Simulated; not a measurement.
# Ge2Li2Al2, PBE: a self-consistent calculation at fixed positions

Program: an electronic-structure code (development build), plane waves with its own PAW datasets. The cell is a slab in vacuum. It was generated, and needn't be a real material.

## Input

Lengths are in Å, energies in eV and positions fractional. Keys for the starting density, mixing and convergence are left out.

```yaml
crystal:
  lattice:
    - [4.217951, 0.0, 0.0]
    - [-2.149489, -3.742876, 0.0]
    - [0.0, 0.0, 14.523457]
  atoms:
    - { symbol: Ge, position: [0.346665, 0.711808, 0.118968] }
    - { symbol: Ge, position: [0.05155, 0.994083, 0.356593] }
    - { symbol: Li, position: [0.994094, 0.002914, 0.174214] }
    - { symbol: Li, position: [0.682738, 0.355099, 0.419595] }
    - { symbol: Al, position: [0.682372, 0.319555, 0.058611] }
    - { symbol: Al, position: [0.339661, 0.676639, 0.297215] }
kpoints:
  mp_grid: { grid: [5, 5, 1], shift: [0.0, 0.0, 0.0] }
magnetization:
  spin_polarized: false
scf:
  occupations: { method: fermi_dirac }
  lower_state_search: "off"
hamiltonian:
  pseudopotentials: { kind: paw }
  xc: pbe
basis:
  ecutwfc: 420
```

## Result

- Free energy: -10074.1507 eV per cell, -1679.0251 eV per atom (its zero depends on the PAW datasets)
- Energy extrapolated to zero smearing: -10074.1259 eV per cell
- Valence electrons: 40
- k-points at the start of the run: 13
- Spin: not polarised

Electrons near each atom are the smooth valence density's integral over a sphere (radii in Å: Ge 1.40, Li 1.40, Al 1.40). The spheres may overlap, only waves up to 11 Å⁻¹ are summed, and the values aren't ionic charges.

| Atom | Electrons |
|---|---|
| Ge 1 | 13.09 |
| Ge 2 | 13.06 |
| Li 3 | 2.91 |
| Li 4 | 2.64 |
| Al 5 | 1.90 |
| Al 6 | 2.05 |

Long-wave Fourier components of the smooth valence density, as the integral over the cell of the density times exp(-iG·r), in electrons:

| h k l | d, Å | Re | Im |
|---|---|---|---|
| 0 0 1 | 14.524 | 2.13 | -27.8 |
| 0 0 2 | 7.262 | -2.40 | -0.41 |
| 0 0 3 | 4.841 | 2.92 | -16.9 |
| 0 1 0 | 3.743 | 8.39 | 9.46 |
| 1 -1 0 | 3.692 | 3.12 | 2.75 |
| 1 0 0 | 3.658 | 4.49 | -10.4 |
| 0 0 4 | 3.631 | -21.4 | -4.43 |
| 0 1 1 | 3.624 | 0.27 | 0.39 |
| 0 1 -1 | 3.624 | -13.9 | 15.2 |
| 1 -1 1 | 3.578 | -7.90 | 5.21 |
| 1 -1 -1 | 3.578 | -12.2 | 12.7 |
| 1 0 1 | 3.547 | -17.3 | -9.52 |
| 1 0 -1 | 3.547 | -1.25 | -0.28 |
| 0 1 2 | 3.327 | 5.85 | 8.87 |

This state isn't known to be the ground state.
